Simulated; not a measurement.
# ReO5MgSr2, PBE: a self-consistent calculation at fixed positions

Program: an electronic-structure code (development build), plane waves with its own PAW datasets. The cell is a crystal's, with a point defect. It was generated, and needn't be a real material.

## Input

Lengths are in Å, energies in eV and positions fractional. Keys for the starting density, mixing and convergence are left out.

```yaml
crystal:
  lattice:
    - [0.041841, 5.79695, 0.018632]
    - [5.638561, 0.041841, -0.015995]
    - [2.851575, 2.906146, -4.011394]
  atoms:
    - { symbol: Re, position: [0.020146, 0.020653, 0.989811] }
    - { symbol: O, position: [0.252246, 0.744315, 0.988878] }
    - { symbol: O, position: [0.758549, 0.744671, 0.992649] }
    - { symbol: O, position: [0.767625, 0.233485, 0.002983] }
    - { symbol: Mg, position: [0.527291, 0.486279, 0.00764] }
    - { symbol: O, position: [0.231517, 0.230506, 0.518344] }
    - { symbol: O, position: [0.751198, 0.726815, 0.481213] }
    - { symbol: Sr, position: [0.755274, 0.244989, 0.497475] }
    - { symbol: Sr, position: [0.238707, 0.743971, 0.519185] }
kpoints:
  mp_grid: { grid: [4, 4, 5], shift: [0.5, 0.5, 0.5] }
magnetization:
  spin_polarized: false
scf:
  occupations: { method: fermi_dirac }
  lower_state_search: "off"
hamiltonian:
  pseudopotentials: { kind: paw }
  xc: pbe
basis:
  ecutwfc: 420
```

## Result

- Free energy: -22723.7964 eV per cell, -2524.8663 eV per atom (its zero depends on the PAW datasets)
- Energy extrapolated to zero smearing: -22723.6763 eV per cell
- Valence electrons: 75
- k-points at the start of the run: 40
- Spin: not polarised

Electrons near each atom are the smooth valence density's integral over a sphere (radii in Å: Re 1.40, O 0.95, Mg 1.40, Sr 1.40). The spheres may overlap, only waves up to 11 Å⁻¹ are summed, and the values aren't ionic charges.

| Atom | Electrons |
|---|---|
| Re 1 | 14.06 |
| O 2 | 5.64 |
| O 3 | 5.65 |
| O 4 | 5.75 |
| Mg 5 | 9.70 |
| O 6 | 5.72 |
| O 7 | 5.66 |
| Sr 8 | 8.01 |
| Sr 9 | 8.01 |

Long-wave Fourier components of the smooth valence density, as its integral over the cell times exp(-iG·r), in electrons:

| h k l | d, Å | Re | Im |
|---|---|---|---|
| 1 0 0 | 4.714 | 5.17 | 5.42 |
| 1 0 1 | 4.684 | 4.94 | 6.41 |
| 0 1 1 | 4.626 | 2.76 | 4.55 |
| 0 1 0 | 4.601 | 2.77 | 3.35 |
| 1 1 1 | 4.072 | 20.7 | -1.04 |
| 0 0 1 | 4.013 | 11.3 | 1.42 |
| 1 -1 0 | 4.012 | 11.0 | -1.72 |
| 2 0 1 | 2.898 | 18.4 | -2.25 |
| 1 1 0 | 2.859 | 18.7 | -3.68 |
| 1 1 2 | 2.857 | 18.8 | -4.23 |
| 1 -1 -1 | 2.849 | 10.3 | -0.10 |
| 1 -1 1 | 2.825 | 9.96 | -0.74 |
| 0 2 1 | 2.819 | 18.0 | -0.22 |
| 2 1 1 | 2.470 | 0.12 | -3.87 |

This state isn't known to be the ground state.
